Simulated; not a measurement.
# Cu5Ho, PBE: a self-consistent calculation at fixed positions

Program: an electronic-structure code (development build), plane waves with its own PAW datasets. The cell is disordered. It was generated, and needn't be a real material.

## Input

Lengths are in Å, energies in eV and positions fractional. Keys for the starting density, mixing and convergence are left out.

```yaml
crystal:
  lattice:
    - [4.790175, -0.096118, -0.104837]
    - [0.286143, 4.079002, 0.694814]
    - [-0.126251, -2.769245, 4.001592]
  atoms:
    - { symbol: Cu, position: [0.082615, 0.463702, 0.963466] }
    - { symbol: Ho, position: [0.594573, 0.196923, 0.006816] }
    - { symbol: Cu, position: [0.729074, 0.887039, 0.380547] }
    - { symbol: Cu, position: [0.121341, 0.081216, 0.226344] }
    - { symbol: Cu, position: [0.098664, 0.835072, 0.687616] }
    - { symbol: Cu, position: [0.697503, 0.508998, 0.636555] }
kpoints:
  mp_grid: { grid: [4, 5, 4], shift: [0.0, 0.0, 0.0] }
magnetization:
  spin_polarized: false
scf:
  occupations: { method: fermi_dirac }
  lower_state_search: "off"
hamiltonian:
  pseudopotentials: { kind: paw }
  xc: pbe
basis:
  ecutwfc: 420
```

## Result

- Free energy: -44441.1944 eV per cell, -7406.8657 eV per atom (its zero depends on the PAW datasets)
- Energy extrapolated to zero smearing: -44440.8327 eV per cell
- Valence electrons: 116
- k-points at the start of the run: 42
- Spin: not polarised

Electrons near each atom are the smooth valence density's integral over a sphere (radii in Å: Cu 1.40, Ho 1.40). The spheres may overlap, only waves up to 11 Å⁻¹ are summed, and the values aren't ionic charges.

| Atom | Electrons |
|---|---|
| Cu 1 | 18.84 |
| Ho 2 | 19.21 |
| Cu 3 | 18.86 |
| Cu 4 | 18.70 |
| Cu 5 | 18.72 |
| Cu 6 | 18.77 |

Long-wave Fourier components of the smooth valence density, as the integral over the cell of the density times exp(-iG·r), in electrons:

| h k l | d, Å | Re | Im |
|---|---|---|---|
| 1 0 0 | 4.787 | 18.8 | 12.5 |
| 0 0 1 | 4.409 | 5.97 | 3.24 |
| 0 1 0 | 3.755 | 7.78 | -1.11 |
| 0 1 -1 | 3.745 | 4.28 | -2.51 |
| 1 0 -1 | 3.267 | 3.30 | -19.5 |
| 1 0 1 | 3.220 | 1.80 | -16.0 |
| 1 1 -1 | 3.020 | -6.81 | -0.21 |
| 1 1 0 | 3.006 | 0.23 | 4.94 |
| 1 -1 0 | 2.905 | 4.78 | -17.3 |
| 1 -1 1 | 2.884 | -2.21 | -11.6 |
| 0 1 1 | 2.401 | -19.1 | -49.9 |
| 0 1 -2 | 2.394 | -19.0 | -23.4 |
| 2 0 0 | 2.393 | -7.05 | -57.8 |
| 0 0 2 | 2.205 | 0.19 | -7.61 |

This state isn't known to be the ground state. Spin polarisation was switched off, and a magnetic state may lie much lower.
